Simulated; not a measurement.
# Se4Au4In, PBE: a self-consistent calculation at fixed positions

Program: an electronic-structure code (development build), plane waves with its own PAW datasets. The cell is a crystal's, with a point defect. It was generated, and needn't be a real material.

## Input

Lengths are in Å, energies in eV and positions fractional. Keys for the starting density, mixing and convergence are left out.

```yaml
crystal:
  lattice:
    - [-0.079676, 3.612054, -0.028079]
    - [6.321144, -1.937762, 0.106132]
    - [1.851264, 0.021063, -8.348753]
  atoms:
    - { symbol: Se, position: [0.330385, 0.655809, 0.312478] }
    - { symbol: Se, position: [0.67204, 0.343293, 0.690191] }
    - { symbol: Se, position: [0.401998, 0.782131, 0.731528] }
    - { symbol: Se, position: [0.601135, 0.211607, 0.272713] }
    - { symbol: Au, position: [0.358528, 0.713603, 0.018856] }
    - { symbol: Au, position: [0.644848, 0.285973, 0.982467] }
    - { symbol: Au, position: [0.038637, 0.067672, 0.697629] }
    - { symbol: Au, position: [0.971131, 0.934941, 0.297618] }
    - { symbol: In, position: [0.310992, 0.31394, 0.44766] }
kpoints:
  mp_grid: { grid: [5, 3, 2], shift: [0.5, 0.5, 0.0] }
magnetization:
  spin_polarized: false
scf:
  occupations: { method: fermi_dirac, width: 0.0122 }
hamiltonian:
  pseudopotentials: { kind: paw }
  xc: pbe
basis:
  ecutwfc: 420
```

## Result

- Free energy: -80066.8231 eV per cell, -8896.3137 eV per atom (its zero depends on the PAW datasets)
- Energy extrapolated to zero smearing: -80066.8221 eV per cell
- Valence electrons: 153
- k-points at the start of the run: 16
- Spin: not polarised

Electrons near each atom are the smooth valence density's integral over a sphere (radii in Å: Se 1.40, Au 1.40, In 1.40). The spheres may overlap, only waves up to 11 Å⁻¹ are summed, and the values aren't ionic charges.

| Atom | Electrons |
|---|---|
| Se 1 | 15.44 |
| Se 2 | 15.33 |
| Se 3 | 15.14 |
| Se 4 | 15.69 |
| Au 5 | 17.86 |
| Au 6 | 17.84 |
| Au 7 | 18.18 |
| Au 8 | 18.06 |
| In 9 | 12.27 |

Long-wave Fourier components of the smooth valence density, as its integral over the cell times exp(-iG·r), in electrons:

| h k l | d, Å | Re | Im |
|---|---|---|---|
| 0 0 1 | 8.374 | -2.11 | -4.01 |
| 0 1 0 | 6.147 | 9.03 | -10.3 |
| 0 1 1 | 5.517 | -0.07 | 10.3 |
| 0 1 -1 | 4.537 | -13.9 | 8.40 |
| 0 0 2 | 4.187 | -30.9 | 5.82 |
| 0 1 2 | 3.841 | -28.4 | -9.22 |
| 1 -1 0 | 3.506 | -11.0 | 0.40 |
| 1 0 0 | 3.422 | -24.1 | -8.10 |
| 1 -1 -1 | 3.286 | -25.8 | 2.52 |
| 1 0 1 | 3.248 | -18.7 | 8.15 |
| 1 -1 1 | 3.185 | -22.9 | -2.30 |
| 0 1 -2 | 3.175 | -18.3 | -3.51 |
| 0 2 1 | 3.095 | -26.4 | -3.62 |
| 1 0 -1 | 3.093 | -8.27 | 6.50 |

This state isn't known to be the ground state.
